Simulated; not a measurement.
# Sb8V4, revPBE: a self-consistent calculation at fixed positions

Program: an electronic-structure code (development build), plane waves with its own PAW datasets. The cell is a slab in vacuum. It was generated, and needn't be a real material.

## Input

Lengths are in Å, energies in eV and positions fractional. Keys for the starting density, mixing and convergence are left out.

```yaml
crystal:
  lattice:
    - [5.432759, 0.0, 0.0]
    - [-2.52694, -4.891803, 0.0]
    - [0.0, 0.0, 21.290023]
  atoms:
    - { symbol: Sb, position: [0.797953, 0.245825, 0.206301] }
    - { symbol: Sb, position: [0.319766, 0.750748, 0.41322] }
    - { symbol: Sb, position: [0.178658, 0.924624, 0.123256] }
    - { symbol: Sb, position: [0.697364, 0.384693, 0.350673] }
    - { symbol: Sb, position: [0.785694, 0.259297, 0.067127] }
    - { symbol: Sb, position: [0.3136, 0.757799, 0.283036] }
    - { symbol: Sb, position: [0.471917, 0.617097, 0.128745] }
    - { symbol: Sb, position: [0.983168, 0.079658, 0.349045] }
    - { symbol: V, position: [0.27204, 0.283102, 0.021096] }
    - { symbol: V, position: [0.81436, 0.740015, 0.247139] }
    - { symbol: V, position: [0.817503, 0.776738, 0.017222] }
    - { symbol: V, position: [0.315276, 0.252425, 0.240529] }
kpoints:
  mp_grid: { grid: [4, 4, 1], shift: [0.0, 0.5, 0.0] }
magnetization:
  spin_polarized: false
scf:
  occupations: { method: fermi_dirac, width: 0.0709 }
  lower_state_search: "off"
hamiltonian:
  pseudopotentials: { kind: paw }
  xc: revpbe
basis:
  ecutwfc: 420
```

## Result

- Free energy: -63581.8845 eV per cell, -5298.4904 eV per atom (its zero depends on the PAW datasets)
- Energy extrapolated to zero smearing: -63581.7333 eV per cell
- Valence electrons: 172
- k-points at the start of the run: 8
- Spin: not polarised

Electrons near each atom are the smooth valence density's integral over a sphere (radii in Å: Sb 1.40, V 1.40). The spheres may overlap, only waves up to 11 Å⁻¹ are summed, and the values aren't ionic charges.

| Atom | Electrons |
|---|---|
| Sb 1 | 13.16 |
| Sb 2 | 12.96 |
| Sb 3 | 13.12 |
| Sb 4 | 13.08 |
| Sb 5 | 13.12 |
| Sb 6 | 13.19 |
| Sb 7 | 13.13 |
| Sb 8 | 13.12 |
| V 9 | 11.86 |
| V 10 | 12.14 |
| V 11 | 11.80 |
| V 12 | 12.11 |

Long-wave Fourier components of the smooth valence density, as its integral over the cell times exp(-iG·r), in electrons:

| h k l | d, Å | Re | Im |
|---|---|---|---|
| 0 0 1 | 21.290 | 31.7 | -116 |
| 0 0 2 | 10.645 | -19.0 | -9.00 |
| 0 0 3 | 7.097 | 28.4 | -17.9 |
| 0 0 4 | 5.322 | 2.28 | -21.3 |
| 0 1 0 | 4.892 | 2.36 | -0.19 |
| 1 0 0 | 4.827 | 0.80 | 0.13 |
| 0 1 1 | 4.768 | -0.60 | -11.6 |
| 0 1 -1 | 4.768 | -0.25 | -7.63 |
| 1 0 1 | 4.707 | 2.48 | 8.05 |
| 1 0 -1 | 4.707 | 2.17 | 6.52 |
| 1 -1 0 | 4.671 | 7.71 | -2.76 |
| 1 -1 1 | 4.562 | 17.6 | -3.31 |
| 1 -1 -1 | 4.562 | 23.5 | -4.44 |
| 0 1 2 | 4.445 | -5.95 | 1.37 |

This state isn't known to be the ground state.
